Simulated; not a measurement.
# Ta2Se4Sn2, r2SCAN: a self-consistent calculation at fixed positions

Program: an electronic-structure code (development build), plane waves with its own PAW datasets. The cell is a known structure type with other elements put in, then strained and with its atoms displaced. It was generated, and needn't be a real material.

## Input

Lengths are in Å, energies in eV and positions fractional. Keys for the starting density, mixing and convergence are left out.

```yaml
crystal:
  lattice:
    - [1.700757, 2.944105, -0.005233]
    - [-1.697133, 2.942013, -0.011324]
    - [0.032138, -0.050433, 17.852651]
  atoms:
    - { symbol: Ta, position: [0.377386, 0.333344, 0.251156] }
    - { symbol: Ta, position: [0.656627, 0.645483, 0.751883] }
    - { symbol: Se, position: [0.052859, 0.91348, 0.158852] }
    - { symbol: Se, position: [0.950544, 0.016563, 0.65966] }
    - { symbol: Se, position: [0.051829, 0.954046, 0.337101] }
    - { symbol: Se, position: [0.043239, 0.036395, 0.841324] }
    - { symbol: Sn, position: [7.0e-05, 0.065757, 0.00526] }
    - { symbol: Sn, position: [0.01933, 0.946653, 0.503372] }
kpoints:
  mp_grid: { grid: [6, 6, 1], shift: [0.0, 0.0, 0.0] }
magnetization:
  spin_polarized: false
scf:
  occupations: { method: fermi_dirac }
  lower_state_search: "off"
hamiltonian:
  pseudopotentials: { kind: paw }
  xc: r2scan
basis:
  ecutwfc: 500
```

## Result

- Free energy: -53882.7578 eV per cell, -6735.3447 eV per atom (its zero depends on the PAW datasets)
- Energy extrapolated to zero smearing: -53882.7098 eV per cell
- Valence electrons: 118
- k-points at the start of the run: 20
- Spin: not polarised

Electrons near each atom are the smooth valence density's integral over a sphere (radii in Å: Ta 1.40, Se 1.40, Sn 1.40). The spheres may overlap, only waves up to 11 Å⁻¹ are summed, and the values aren't ionic charges.

| Atom | Electrons |
|---|---|
| Ta 1 | 11.51 |
| Ta 2 | 11.44 |
| Se 3 | 15.37 |
| Se 4 | 15.34 |
| Se 5 | 15.43 |
| Se 6 | 15.39 |
| Sn 7 | 12.08 |
| Sn 8 | 12.07 |

Long-wave Fourier components of the smooth valence density, as the integral over the cell of the density times exp(-iG·r), in electrons:

| h k l | d, Å | Re | Im |
|---|---|---|---|
| 0 0 1 | 17.852 | 0.48 | -0.34 |
| 0 0 2 | 8.926 | -23.8 | -1.20 |
| 0 0 3 | 5.951 | -0.02 | 0.51 |
| 0 0 4 | 4.463 | 5.92 | -3.60 |
| 0 0 5 | 3.571 | -1.69 | -1.01 |
| 0 0 6 | 2.975 | 45.2 | -0.64 |
| 1 0 0 | 2.944 | 48.7 | -6.66 |
| 1 1 0 | 2.943 | 52.7 | -2.45 |
| 0 1 0 | 2.941 | 48.4 | 4.03 |
| 1 1 -1 | 2.906 | -16.9 | -5.70 |
| 1 0 1 | 2.905 | -15.5 | -1.35 |
| 1 0 -1 | 2.905 | 16.2 | -3.40 |
| 0 1 -1 | 2.905 | -0.30 | -5.42 |
| 1 1 1 | 2.901 | 15.1 | -9.24 |

This state isn't known to be the ground state.
